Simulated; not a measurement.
# Lu2Mn4, r2SCAN +U: a self-consistent calculation at fixed positions

Program: an electronic-structure code (development build), plane waves with its own PAW datasets. The cell is a known structure type with other elements put in, then strained and with its atoms displaced. It was generated, and needn't be a real material.

## Input

Lengths are in Å, energies in eV and positions fractional. Keys for the starting density, mixing and convergence are left out.

```yaml
crystal:
  lattice:
    - [-0.175224, 3.503241, 3.645886]
    - [3.690788, -0.152693, 3.623356]
    - [3.662838, 3.45276, -0.124743]
  atoms:
    - { symbol: Lu, position: [0.058201, 0.928135, 0.013764] }
    - { symbol: Lu, position: [0.241175, 0.261565, 0.195273] }
    - { symbol: Mn, position: [0.592782, 0.633798, 0.665702] }
    - { symbol: Mn, position: [0.115329, 0.605814, 0.638704] }
    - { symbol: Mn, position: [0.651756, 0.626914, 0.0698] }
    - { symbol: Mn, position: [0.62604, 0.103483, 0.611759] }
kpoints:
  mp_grid: { grid: [4, 4, 4], shift: [0.0, 0.0, 0.0] }
magnetization:
  spin_polarized: false
scf:
  occupations: { method: fermi_dirac, width: 0.0119 }
  lower_state_search: "off"
hamiltonian:
  pseudopotentials: { kind: paw }
  xc: r2scan
  hubbard:
    projectors: all-electron-ortho-atomic
    sites: [{ species: Mn, l: d, u_eff: 1.32 }]
basis:
  ecutwfc: 500
```

## Result

- Free energy: -45093.3054 eV per cell, -7515.5509 eV per atom (its zero depends on the PAW datasets)
- Energy extrapolated to zero smearing: -45093.3037 eV per cell
- Valence electrons: 110
- k-points at the start of the run: 36
- Spin: not polarised

Electrons near each atom are the smooth valence density's integral over a sphere (radii in Å: Lu 1.40, Mn 1.40). The spheres may overlap, only waves up to 11 Å⁻¹ are summed, and the values aren't ionic charges.

| Atom | Electrons |
|---|---|
| Lu 1 | 23.09 |
| Lu 2 | 23.06 |
| Mn 3 | 14.86 |
| Mn 4 | 14.71 |
| Mn 5 | 14.88 |
| Mn 6 | 14.60 |

Eigenvalues of the Hubbard occupation matrices (for one spin):

- Mn 3 3d: 0.49 0.54 0.54 0.66 0.71
- Mn 4 3d: 0.43 0.52 0.55 0.67 0.79
- Mn 5 3d: 0.46 0.52 0.55 0.68 0.76
- Mn 6 3d: 0.43 0.49 0.61 0.64 0.77

Long-wave Fourier components of the smooth valence density, as the integral over the cell of the density times exp(-iG·r), in electrons:

| h k l | d, Å | Re | Im |
|---|---|---|---|
| 1 0 0 | 4.326 | 3.18 | -10.1 |
| 0 1 0 | 4.300 | 0.00 | 6.88 |
| 0 0 1 | 4.249 | 14.6 | 2.07 |
| 1 1 1 | 4.062 | 1.64 | -3.02 |
| 0 1 1 | 3.758 | -10.2 | 1.35 |
| 1 1 0 | 3.694 | -4.05 | 2.03 |
| 1 0 1 | 3.549 | -1.90 | -15.7 |
| 1 0 -1 | 2.689 | 31.1 | -2.18 |
| 1 -1 0 | 2.656 | 26.3 | -6.67 |
| 0 1 -1 | 2.598 | 28.0 | 8.35 |
| 1 2 1 | 2.582 | 29.5 | 12.5 |
| 2 1 1 | 2.522 | 28.5 | -0.13 |
| 1 1 2 | 2.510 | 28.5 | 9.62 |
| 1 -1 -1 | 2.307 | 32.7 | 9.36 |

This state isn't known to be the ground state. Spin polarisation was switched off, and a magnetic state may lie much lower.
